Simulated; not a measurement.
# Rh9La3, PBE: a self-consistent calculation at fixed positions

Program: an electronic-structure code (development build), plane waves with its own PAW datasets. The cell matches entry 1539391 of the Crystallography Open Database, at 1.048 times its volume per atom.

## Input

Lengths are in Å, energies in eV and positions fractional. Keys for the starting density, mixing and convergence are left out.

```yaml
crystal:
  lattice:
    - [2.704878, 4.684986, 0.0]
    - [-2.704878, 4.684986, 0.0]
    - [-2.704878, 1.561658, 8.958704]
  atoms:
    - { symbol: Rh, position: [0.5831, 0.8338, 0.2487] }
    - { symbol: Rh, position: [0.5831, 0.3344, 0.2487] }
    - { symbol: Rh, position: [0.0825, 0.3344, 0.2487] }
    - { symbol: Rh, position: [0.4169, 0.1662, 0.7513] }
    - { symbol: Rh, position: [0.9175, 0.6656, 0.7513] }
    - { symbol: Rh, position: [0.4169, 0.6656, 0.7513] }
    - { symbol: La, position: [0.1414, 0.7172, 0.4242] }
    - { symbol: La, position: [0.8586, 0.2828, 0.5758] }
    - { symbol: Rh, position: [0.5, 0.0, 0.5] }
    - { symbol: Rh, position: [0.3336, 0.3328, 0.0008] }
    - { symbol: Rh, position: [0.6664, 0.6672, 0.9992] }
    - { symbol: La, position: [0.0, 0.0, 0.0] }
kpoints:
  mp_grid: { grid: [4, 4, 2], shift: [0.0, 0.5, 0.5] }
magnetization:
  spin_polarized: false
scf:
  occupations: { method: fermi_dirac }
  lower_state_search: "off"
hamiltonian:
  pseudopotentials: { kind: paw }
  xc: pbe
basis:
  ecutwfc: 420
```

## Result

- Free energy: -76382.4106 eV per cell, -6365.2009 eV per atom (its zero depends on the PAW datasets)
- Energy extrapolated to zero smearing: -76382.1985 eV per cell
- Valence electrons: 186
- k-points at the start of the run: 10
- Spin: not polarised

Electrons near each atom are the smooth valence density's integral over a sphere (radii in Å: Rh 1.40, La 1.40). The spheres may overlap, only waves up to 11 Å⁻¹ are summed, and the values aren't ionic charges.

| Atom | Electrons |
|---|---|
| Rh 1 | 16.27 |
| Rh 2 | 16.27 |
| Rh 3 | 16.27 |
| Rh 4 | 16.27 |
| Rh 5 | 16.27 |
| Rh 6 | 16.27 |
| La 7 | 8.32 |
| La 8 | 8.32 |
| Rh 9 | 16.28 |
| Rh 10 | 16.20 |
| Rh 11 | 16.20 |
| La 12 | 8.20 |

Long-wave Fourier components of the smooth valence density, as its integral over the cell times exp(-iG·r), in electrons:

| h k l | d, Å | Re | Im |
|---|---|---|---|
| 0 0 1 | 8.959 | 9.33 | 0.00 |
| 0 1 1 | 4.615 | -36.1 | 0.00 |
| 1 0 0 | 4.615 | -36.1 | 0.00 |
| 1 1 0 | 4.615 | -36.1 | 0.00 |
| 0 0 2 | 4.479 | -26.5 | 0.00 |
| 1 0 -1 | 4.424 | -9.87 | 0.00 |
| 0 1 0 | 4.424 | -9.87 | 0.00 |
| 1 1 1 | 4.424 | -9.87 | 0.00 |
| 0 1 2 | 3.843 | 7.67 | 0.00 |
| 1 0 1 | 3.843 | 7.68 | 0.00 |
| 1 1 -1 | 3.843 | 7.68 | 0.00 |
| 0 1 -1 | 3.532 | -0.97 | 0.00 |
| 1 0 -2 | 3.532 | -0.97 | 0.00 |
| 1 1 2 | 3.532 | -0.97 | 0.00 |

This state isn't known to be the ground state.
